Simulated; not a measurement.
# VH4, a composed functional: a self-consistent calculation at fixed positions

Program: an electronic-structure code (development build), plane waves with its own PAW datasets. The cell is a crystal's, with a point defect. It was generated, and needn't be a real material.

## Input

Lengths are in Å, energies in eV and positions fractional. Keys for the starting density, mixing and convergence are left out.

```yaml
crystal:
  lattice:
    - [-2.115297, 0.029458, 2.112107]
    - [2.104906, 0.005615, 2.101717]
    - [-0.023844, 4.206813, 0.035073]
  atoms:
    - { symbol: V, position: [0.503283, 0.534456, 0.497431] }
    - { symbol: H, position: [0.93742, 0.505655, 0.260987] }
    - { symbol: H, position: [0.433099, 0.032196, 0.755697] }
    - { symbol: H, position: [0.034359, 0.486826, 0.762254] }
    - { symbol: H, position: [0.498878, 0.990644, 0.233505] }
kpoints:
  mp_grid: { grid: [6, 6, 4], shift: [0.5, 0.5, 0.0] }
magnetization:
  spin_polarized: false
scf:
  occupations: { method: fermi_dirac }
  lower_state_search: "off"
hamiltonian:
  pseudopotentials: { kind: paw }
  xc: { exchange: rpbe, correlation: pbe }
basis:
  ecutwfc: 420
```

## Result

- Free energy: -2978.9146 eV per cell, -595.7829 eV per atom (its zero depends on the PAW datasets)
- Energy extrapolated to zero smearing: -2978.8729 eV per cell
- Valence electrons: 17
- k-points at the start of the run: 72
- Spin: not polarised

Electrons near each atom are the smooth valence density's integral over a sphere (radii in Å: V 1.40, H 0.66). The spheres may overlap, only waves up to 11 Å⁻¹ are summed, and the values aren't ionic charges.

| Atom | Electrons |
|---|---|
| V 1 | 12.33 |
| H 2 | 0.69 |
| H 3 | 0.65 |
| H 4 | 0.64 |
| H 5 | 0.66 |

Long-wave Fourier components of the smooth valence density, as its integral over the cell times exp(-iG·r), in electrons:

| h k l | d, Å | Re | Im |
|---|---|---|---|
| 0 0 1 | 4.206 | -9.95 | -0.17 |
| 1 0 0 | 2.989 | -8.13 | 0.03 |
| 0 1 0 | 2.974 | -7.92 | 1.65 |
| 1 0 1 | 2.459 | 7.59 | 0.02 |
| 0 1 1 | 2.433 | 7.13 | -1.38 |
| 0 1 -1 | 2.424 | 6.59 | -1.58 |
| 1 0 -1 | 2.414 | 6.22 | -0.34 |
| 1 -1 0 | 2.110 | 4.07 | 0.85 |
| 1 1 0 | 2.107 | 3.92 | -1.66 |
| 0 0 2 | 2.103 | 4.12 | 0.26 |
| 1 1 1 | 1.896 | -5.36 | 1.21 |
| 1 -1 1 | 1.895 | -5.21 | -1.02 |
| 1 -1 -1 | 1.877 | -5.03 | -0.96 |
| 1 1 -1 | 1.871 | -4.78 | 1.33 |

This state isn't known to be the ground state.
